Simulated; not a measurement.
# Ba2N, ωPBEh: a self-consistent calculation at fixed positions

Program: an electronic-structure code (development build), plane waves with its own PAW datasets. The cell matches entry 8102920 of the Crystallography Open Database, at 1.031 times its volume per atom.

## Input

Lengths are in Å, energies in eV and positions fractional. Keys for the starting density, mixing and convergence are left out.

```yaml
crystal:
  lattice:
    - [2.035256, 3.52516, 0.0]
    - [-2.035256, 3.52516, 0.0]
    - [0.0, -2.350107, 7.552017]
  atoms:
    - { symbol: Ba, position: [0.26647, 0.26647, 0.79941] }
    - { symbol: Ba, position: [0.73353, 0.73353, 0.20059] }
    - { symbol: "N", position: [0.0, 0.0, 0.0] }
kpoints:
  mp_grid: { grid: [3, 3, 2], shift: [0, 0, 0] }
magnetization:
  spin_polarized: false
scf:
  occupations: { method: gaussian, width: 0.2256 }
hamiltonian:
  pseudopotentials: { kind: paw }
  xc: wpbeh
basis:
  ecutwfc: 420
```

## Result

The hybrid ran on the mesh above. Its free energy and density were then corrected to a 5×5×3 mesh, by adding the change that a PBE run showed between the two meshes.

- Free energy: -12285.2695 eV per cell, -4095.0898 eV per atom (its zero depends on the PAW datasets)
- Valence electrons: 25
- k-points at the start of the run: 8
- Spin: not polarised

Electrons near each atom are the smooth valence density's integral over a sphere (radii in Å: Ba 1.40, N 1.02). The spheres may overlap, only waves up to 11 Å⁻¹ are summed, and the values aren't ionic charges.

| Atom | Electrons |
|---|---|
| Ba 1 | 7.38 |
| Ba 2 | 7.38 |
| N 3 | 4.65 |

Long-wave Fourier components of the smooth valence density, as its integral over the cell times exp(-iG·r), in electrons:

| h k l | d, Å | Re | Im |
|---|---|---|---|
| 0 0 1 | 7.552 | 9.91 | 0.00 |
| 0 0 2 | 3.776 | -3.46 | 0.00 |
| 1 1 -1 | 3.483 | 3.18 | 0.00 |
| 0 1 0 | 3.483 | 3.18 | 0.00 |
| 1 0 0 | 3.483 | 3.18 | 0.00 |
| 1 1 0 | 3.366 | -4.22 | 0.00 |
| 0 1 -1 | 3.366 | -4.22 | 0.00 |
| 1 0 -1 | 3.366 | -4.22 | 0.00 |
| 1 1 -2 | 2.993 | 9.92 | 0.00 |
| 0 1 1 | 2.993 | 9.91 | 0.00 |
| 1 0 1 | 2.993 | 9.91 | 0.00 |
| 0 1 -2 | 2.782 | 0.33 | 0.00 |
| 1 0 -2 | 2.782 | 0.33 | 0.00 |
| 1 1 1 | 2.782 | 0.33 | 0.00 |

This state isn't known to be the ground state.
